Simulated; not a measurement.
# Pt2Ge4, r2SCAN: a self-consistent calculation at fixed positions

Program: an electronic-structure code (development build), plane waves with its own PAW datasets. The cell is strained, with displaced atoms. It was generated, and needn't be a real material.

## Input

Lengths are in Å, energies in eV and positions fractional. Keys for the starting density, mixing and convergence are left out.

```yaml
crystal:
  lattice:
    - [6.163817, 0.004789, -0.0064]
    - [0.004466, 5.751282, 0.008552]
    - [-0.00301, 0.004312, 2.897007]
  atoms:
    - { symbol: Pt, position: [0.005415, 0.994301, 0.967238] }
    - { symbol: Pt, position: [0.487874, 0.500545, 0.498762] }
    - { symbol: Ge, position: [0.640312, 0.167946, 0.986636] }
    - { symbol: Ge, position: [0.364074, 0.829269, 0.989806] }
    - { symbol: Ge, position: [0.141233, 0.326336, 0.544968] }
    - { symbol: Ge, position: [0.86114, 0.672891, 0.498511] }
kpoints:
  mp_grid: { grid: [3, 3, 6], shift: [0.5, 0.0, 0.5] }
magnetization:
  spin_polarized: false
scf:
  occupations: { method: fermi_dirac }
  lower_state_search: "off"
hamiltonian:
  pseudopotentials: { kind: paw }
  xc: r2scan
basis:
  ecutwfc: 500
```

## Result

- Free energy: -42286.7952 eV per cell, -7047.7992 eV per atom (its zero depends on the PAW datasets)
- Energy extrapolated to zero smearing: -42286.7662 eV per cell
- Valence electrons: 92
- k-points at the start of the run: 27
- Spin: not polarised

Electrons near each atom are the smooth valence density's integral over a sphere (radii in Å: Pt 1.40, Ge 1.40). The spheres may overlap, only waves up to 11 Å⁻¹ are summed, and the values aren't ionic charges.

| Atom | Electrons |
|---|---|
| Pt 1 | 17.39 |
| Pt 2 | 17.39 |
| Ge 3 | 13.06 |
| Ge 4 | 13.18 |
| Ge 5 | 13.16 |
| Ge 6 | 13.08 |

Long-wave Fourier components of the smooth valence density, as the integral over the cell of the density times exp(-iG·r), in electrons:

| h k l | d, Å | Re | Im |
|---|---|---|---|
| 1 0 0 | 6.164 | -0.19 | -1.64 |
| 0 1 0 | 5.751 | 0.53 | 0.69 |
| 1 1 0 | 4.208 | 13.4 | 1.10 |
| 1 -1 0 | 4.202 | 14.0 | 0.55 |
| 2 0 0 | 3.082 | 15.2 | 1.09 |
| 0 0 1 | 2.897 | 0.10 | 6.05 |
| 0 2 0 | 2.876 | 0.24 | 0.44 |
| 2 1 0 | 2.718 | -31.1 | -1.29 |
| 2 -1 0 | 2.715 | 31.6 | -3.37 |
| 1 0 -1 | 2.624 | -5.84 | -2.32 |
| 1 0 1 | 2.620 | -2.05 | 3.05 |
| 1 2 0 | 2.607 | 22.3 | -0.24 |
| 1 -2 0 | 2.604 | -23.1 | -1.39 |
| 0 1 1 | 2.590 | 37.5 | 1.63 |

This state isn't known to be the ground state.
